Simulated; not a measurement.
# BiS5, PBE: a self-consistent calculation at fixed positions

Program: an electronic-structure code (development build), plane waves with its own PAW datasets. The system is an isolated atom, molecule or cluster in a periodic box.

## Input

Lengths are in Å, energies in eV and positions fractional. Keys for the starting density, mixing and convergence are left out.

```yaml
crystal:
  lattice:
    - [13.933052, 0.0, 0.0]
    - [0.0, 13.933052, 0.0]
    - [0.0, 0.0, 13.933052]
  atoms:
    - { symbol: Bi, position: [0.5, 0.5, 0.5] }
    - { symbol: S, position: [0.377104298, 0.362888315, 0.556709401] }
    - { symbol: S, position: [0.423884219, 0.5, 0.32895509] }
    - { symbol: S, position: [0.623533871, 0.362888315, 0.442832246] }
    - { symbol: S, position: [0.377104298, 0.637111685, 0.556709401] }
    - { symbol: S, position: [0.623533871, 0.637111685, 0.442832246] }
kpoints:
  mp_grid: { grid: [1, 1, 1], shift: [0.0, 0.0, 0.0] }
magnetization:
  spin_polarized: false
scf:
  occupations: { method: fermi_dirac }
  lower_state_search: "off"
hamiltonian:
  pseudopotentials: { kind: paw }
  xc: pbe
basis:
  ecutwfc: 420
```

## Result

- Free energy: -16897.7029 eV per cell, -2816.2838 eV per atom (its zero depends on the PAW datasets)
- Energy extrapolated to zero smearing: -16897.4016 eV per cell
- Valence electrons: 45
- k-points at the start of the run: 1
- Spin: not polarised

Electrons near each atom are the smooth valence density's integral over a sphere (radii in Å: Bi 1.40, S 1.32). The spheres may overlap, only waves up to 11 Å⁻¹ are summed, and the values aren't ionic charges.

| Atom | Electrons |
|---|---|
| Bi 1 | 12.66 |
| S 2 | 4.87 |
| S 3 | 4.88 |
| S 4 | 4.87 |
| S 5 | 4.87 |
| S 6 | 4.87 |

Long-wave Fourier components of the smooth valence density, as its integral over the cell times exp(-iG·r), in electrons:

| h k l | d, Å | Re | Im |
|---|---|---|---|
| 0 0 1 | 13.933 | -38.7 | -5.17 |
| 0 1 0 | 13.933 | -35.1 | 0.00 |
| 1 0 0 | 13.933 | -36.0 | -2.66 |
| 0 1 1 | 9.852 | 30.0 | 4.96 |
| 0 1 -1 | 9.852 | 30.0 | -4.96 |
| 1 0 1 | 9.852 | 34.2 | 5.61 |
| 1 0 -1 | 9.852 | 27.8 | -3.18 |
| 1 1 0 | 9.852 | 29.0 | 2.56 |
| 1 -1 0 | 9.852 | 29.0 | 2.56 |
| 1 1 1 | 8.044 | -26.1 | -5.40 |
| 1 1 -1 | 8.044 | -23.5 | 3.03 |
| 1 -1 1 | 8.044 | -26.1 | -5.40 |
| 1 -1 -1 | 8.044 | -23.5 | 3.03 |
| 0 0 2 | 6.966 | 25.5 | 4.42 |

This state isn't known to be the ground state.
